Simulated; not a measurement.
# SnNi, a composed functional: a self-consistent calculation at fixed positions

Program: an electronic-structure code (development build), plane waves with its own PAW datasets. The cell is a known structure type with other elements put in, then strained and with its atoms displaced. It was generated, and needn't be a real material.

## Input

Lengths are in Å, energies in eV and positions fractional. Keys for the starting density, mixing and convergence are left out.

```yaml
crystal:
  lattice:
    - [3.328536, -0.023798, 0.029831]
    - [-0.023798, 3.42545, 0.049813]
    - [0.029831, 0.049813, 3.383935]
  atoms:
    - { symbol: Sn, position: [0.017955, 0.040648, 0.003559] }
    - { symbol: Ni, position: [0.486768, 0.53362, 0.59007], spin: 2.0 }
kpoints:
  mp_grid: { grid: [5, 5, 5], shift: [0, 0, 0] }
magnetization:
  spin_polarized: true
scf:
  occupations: { method: gaussian, width: 0.0102 }
hamiltonian:
  pseudopotentials: { kind: paw }
  xc: { exchange: pbe, correlation: pbe, exx: { coeff: 0.169 } }
basis:
  ecutwfc: 420
```

## Result

- Free energy: -11864.5508 eV per cell, -5932.2754 eV per atom (its zero depends on the PAW datasets)
- Energy extrapolated to zero smearing: -11864.5508 eV per cell
- Valence electrons: 32
- k-points at the start of the run: 63
- Spin: collinear
- Total spin moment of the cell: about 0.0 μB

Electrons near each atom are the smooth valence density's integral over a sphere (radii in Å: Sn 1.40, Ni 1.38). The spheres may overlap, only waves up to 11 Å⁻¹ are summed, and the values aren't ionic charges. The spin moments are the program's own, from other spheres that don't overlap.

| Atom | Electrons | Spin moment, μB |
|---|---|---|
| Sn 1 | 12.16 | 0.00 |
| Ni 2 | 17.38 | 0.02 |

Long-wave Fourier components of the smooth valence density, as its integral over the cell times exp(-iG·r), in electrons:

| h k l | d, Å | Re | Im |
|---|---|---|---|
| 0 1 0 | 3.424 | -5.44 | 0.75 |
| 0 0 1 | 3.382 | -3.21 | 7.57 |
| 1 0 0 | 3.328 | -5.50 | -2.20 |
| 0 1 1 | 2.443 | 15.1 | -10.4 |
| 1 -1 0 | 2.404 | 18.0 | 4.43 |
| 1 0 1 | 2.394 | 17.1 | -6.48 |
| 0 1 -1 | 2.372 | 17.4 | 2.70 |
| 1 1 0 | 2.369 | 17.8 | -3.81 |
| 1 0 -1 | 2.351 | 15.8 | 6.64 |
| 1 1 1 | 1.972 | -3.26 | 4.71 |
| 1 -1 -1 | 1.966 | -1.73 | -7.04 |
| 1 -1 1 | 1.952 | -4.93 | 3.39 |
| 1 1 -1 | 1.911 | -4.57 | -5.97 |
| 0 2 0 | 1.712 | 12.0 | -5.80 |

This state isn't known to be the ground state.
